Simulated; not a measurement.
# As2Rh2La2, a composed functional: a self-consistent calculation at fixed positions

Program: an electronic-structure code (development build), plane waves with its own PAW datasets. The cell is strained, with displaced atoms. It was generated, and needn't be a real material.

## Input

Lengths are in Å, energies in eV and positions fractional. Keys for the starting density, mixing and convergence are left out.

```yaml
crystal:
  lattice:
    - [0.053482, 4.404987, -0.056415]
    - [4.203545, 0.053482, -0.088122]
    - [2.285836, 2.329952, -7.663008]
  atoms:
    - { symbol: As, position: [0.031254, 0.008622, 0.992822] }
    - { symbol: As, position: [0.733454, 0.250672, 0.505224] }
    - { symbol: Rh, position: [0.163215, 0.222724, 0.652733] }
    - { symbol: Rh, position: [0.899664, 0.388705, 0.190172] }
    - { symbol: La, position: [0.583798, 0.611449, 0.827001] }
    - { symbol: La, position: [0.359588, 0.832463, 0.34432] }
kpoints:
  mp_grid: { grid: [3, 3, 1], shift: [0, 0, 0] }
magnetization:
  spin_polarized: false
scf:
  occupations: { method: gaussian, width: 0.0247 }
hamiltonian:
  pseudopotentials: { kind: paw }
  xc:
    exchange: pbe
    correlation: pbe
    exx: { coeff: 0.157, omega: 0.257 }
basis:
  ecutwfc: 420
```

## Result

The hybrid ran on the mesh above. Its free energy and density were then corrected to a 4×5×3 mesh, by adding the change that a PBE run showed between the two meshes.

- Free energy: -35034.5897 eV per cell, -5839.0983 eV per atom (its zero depends on the PAW datasets)
- Valence electrons: 86
- k-points at the start of the run: 5
- Spin: not polarised

Electrons near each atom are the smooth valence density's integral over a sphere (radii in Å: As 1.40, Rh 1.40, La 1.40). The spheres may overlap, only waves up to 11 Å⁻¹ are summed, and the values aren't ionic charges.

| Atom | Electrons |
|---|---|
| As 1 | 14.15 |
| As 2 | 14.38 |
| Rh 3 | 16.39 |
| Rh 4 | 16.35 |
| La 5 | 8.11 |
| La 6 | 8.15 |

Long-wave Fourier components of the smooth valence density, as its integral over the cell times exp(-iG·r), in electrons:

| h k l | d, Å | Re | Im |
|---|---|---|---|
| 0 0 1 | 7.584 | -4.13 | -0.18 |
| 1 0 1 | 4.257 | 22.5 | -6.08 |
| 1 0 0 | 4.200 | 18.9 | 4.40 |
| 0 1 1 | 4.091 | 7.21 | 19.7 |
| 0 1 0 | 4.005 | 2.40 | -24.8 |
| 0 0 2 | 3.792 | 4.12 | -10.6 |
| 1 0 2 | 3.363 | 1.46 | -10.4 |
| 0 1 2 | 3.298 | -5.10 | -0.65 |
| 1 0 -1 | 3.280 | 2.05 | 2.96 |
| 0 1 -1 | 3.167 | 0.15 | 7.36 |
| 1 1 1 | 3.076 | -0.35 | -6.58 |
| 1 -1 0 | 3.003 | -0.78 | 3.54 |
| 1 1 2 | 2.899 | 15.6 | 23.2 |
| 1 1 0 | 2.804 | 11.2 | -24.4 |

This state isn't known to be the ground state.
